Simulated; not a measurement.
# B2Tm, PBE: a self-consistent calculation at fixed positions

Program: an electronic-structure code (development build), plane waves with its own PAW datasets. The cell is a known structure type with other elements put in, at an estimated volume. It was generated, and needn't be a real material.

## Input

Lengths are in Å, energies in eV and positions fractional. Keys for the starting density, mixing and convergence are left out.

```yaml
crystal:
  lattice:
    - [3.234729, 0.0, 0.0]
    - [-1.617365, 2.801358, 0.0]
    - [0.0, 0.0, 3.816162]
  atoms:
    - { symbol: B, position: [0.3333, 0.6667, 0.5] }
    - { symbol: B, position: [0.6666, 0.3333, 0.5] }
    - { symbol: Tm, position: [0.0, 0.0, 0.0] }
kpoints:
  mp_grid: { grid: [6, 6, 5], shift: [0.0, 0.0, 0.5] }
magnetization:
  spin_polarized: false
scf:
  occupations: { method: fermi_dirac, width: 0.0244 }
  lower_state_search: "off"
hamiltonian:
  pseudopotentials: { kind: paw }
  xc: pbe
basis:
  ecutwfc: 420
```

## Result

- Free energy: -13224.3201 eV per cell, -4408.1067 eV per atom (its zero depends on the PAW datasets)
- Energy extrapolated to zero smearing: -13224.3075 eV per cell
- Valence electrons: 29
- k-points at the start of the run: 39
- Spin: not polarised

Electrons near each atom are the smooth valence density's integral over a sphere (radii in Å: B 1.15, Tm 1.40). The spheres may overlap, only waves up to 11 Å⁻¹ are summed, and the values aren't ionic charges.

| Atom | Electrons |
|---|---|
| B 1 | 2.97 |
| B 2 | 2.97 |
| Tm 3 | 21.19 |

Long-wave Fourier components of the smooth valence density, as its integral over the cell times exp(-iG·r), in electrons:

| h k l | d, Å | Re | Im |
|---|---|---|---|
| 0 0 1 | 3.816 | 14.0 | 0.00 |
| 0 1 0 | 2.801 | 13.8 | 0.00 |
| 1 -1 0 | 2.801 | 13.8 | 0.00 |
| 1 0 0 | 2.801 | 13.8 | 0.00 |
| 0 1 1 | 2.258 | 13.7 | 0.00 |
| 0 1 -1 | 2.258 | 13.7 | 0.00 |
| 1 -1 1 | 2.258 | 13.7 | 0.00 |
| 1 -1 -1 | 2.258 | 13.7 | 0.00 |
| 1 0 1 | 2.258 | 13.7 | 0.00 |
| 1 0 -1 | 2.258 | 13.7 | 0.00 |
| 0 0 2 | 1.908 | 11.7 | 0.00 |
| 1 -2 0 | 1.617 | 9.20 | 0.00 |
| 1 1 0 | 1.617 | 9.20 | 0.00 |
| 2 -1 0 | 1.617 | 9.20 | 0.00 |

This state isn't known to be the ground state.
